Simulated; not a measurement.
# Mn2F4, PBE with spin-orbit coupling: a self-consistent calculation at fixed positions

Program: an electronic-structure code (development build), plane waves with its own PAW datasets. The cell is a known structure type with other elements put in, at an estimated volume. It was generated, and needn't be a real material.

## Input

Lengths are in Å, energies in eV and positions fractional. Keys for the starting density, mixing and convergence are left out.

```yaml
crystal:
  lattice:
    - [4.585666, 0.0, 0.0]
    - [0.0, 4.585666, 0.0]
    - [0.0, 0.0, 3.055063]
  atoms:
    - { symbol: Mn, position: [0.0, 0.0, 0.0], spin: 4.5, spin_axis: [0.0, 0.0, 1.0] }
    - { symbol: Mn, position: [0.5, 0.5, 0.5], spin: -4.5, spin_axis: [0.0, 0.0, 1.0] }
    - { symbol: F, position: [0.303, 0.303, 0.0] }
    - { symbol: F, position: [0.197, 0.803, 0.5] }
    - { symbol: F, position: [0.697, 0.697, 0.0] }
    - { symbol: F, position: [0.803, 0.197, 0.5] }
kpoints:
  mp_grid: { grid: [4, 4, 6], shift: [0.5, 0.5, 0.5] }
magnetization:
  noncollinear: true
  spin_orbit: true
scf:
  occupations: { method: fermi_dirac, width: 0.1218 }
hamiltonian:
  pseudopotentials: { kind: paw_fr }
  xc: pbe
basis:
  ecutwfc: 420
```

## Result

- Free energy: -11032.9836 eV per cell, -1838.8306 eV per atom (its zero depends on the PAW datasets)
- Energy extrapolated to zero smearing: -11032.9832 eV per cell
- Valence electrons: 58
- k-points at the start of the run: 9
- Spin: spinor wavefunctions
- Total spin moment of the cell: about (0.0, 0.0, 0.0) μB

Electrons near each atom are the smooth valence density's integral over a sphere (radii in Å: Mn 1.40, F 0.96). The spheres may overlap, only waves up to 11 Å⁻¹ are summed, and the values aren't ionic charges. The spin moments are the program's own, under a smooth weight round each atom that overlaps its neighbours', so an atom can show some of a neighbour's spin and they needn't add up to the total.

| Atom | Electrons | Spin moment (x, y, z), μB |
|---|---|---|
| Mn 1 | 14.93 | 0.00, 0.00, 4.15 |
| Mn 2 | 14.93 | 0.00, 0.00, -4.15 |
| F 3 | 6.81 | 0.00, 0.00, -0.20 |
| F 4 | 6.81 | 0.00, 0.00, 0.20 |
| F 5 | 6.81 | 0.00, 0.00, -0.20 |
| F 6 | 6.81 | 0.00, 0.00, 0.20 |

Long-wave Fourier components of the smooth valence density, as its integral over the cell times exp(-iG·r), in electrons:

| h k l | d, Å | Re | Im |
|---|---|---|---|
| 1 1 0 | 3.243 | 24.0 | 0.00 |
| 1 -1 0 | 3.243 | 24.0 | 0.00 |
| 0 1 1 | 2.542 | 12.2 | 0.00 |
| 0 1 -1 | 2.542 | 12.2 | 0.00 |
| 1 0 1 | 2.542 | 12.2 | 0.00 |
| 1 0 -1 | 2.542 | 12.2 | 0.00 |
| 0 2 0 | 2.293 | 2.99 | 0.00 |
| 2 0 0 | 2.293 | 2.99 | 0.00 |
| 1 1 1 | 2.224 | -16.0 | 0.00 |
| 1 1 -1 | 2.224 | -16.0 | 0.00 |
| 1 -1 1 | 2.224 | 16.0 | 0.00 |
| 1 -1 -1 | 2.224 | 16.0 | 0.00 |
| 1 2 0 | 2.051 | 9.62 | 0.00 |
| 1 -2 0 | 2.051 | -9.62 | 0.00 |

This state isn't known to be the ground state.
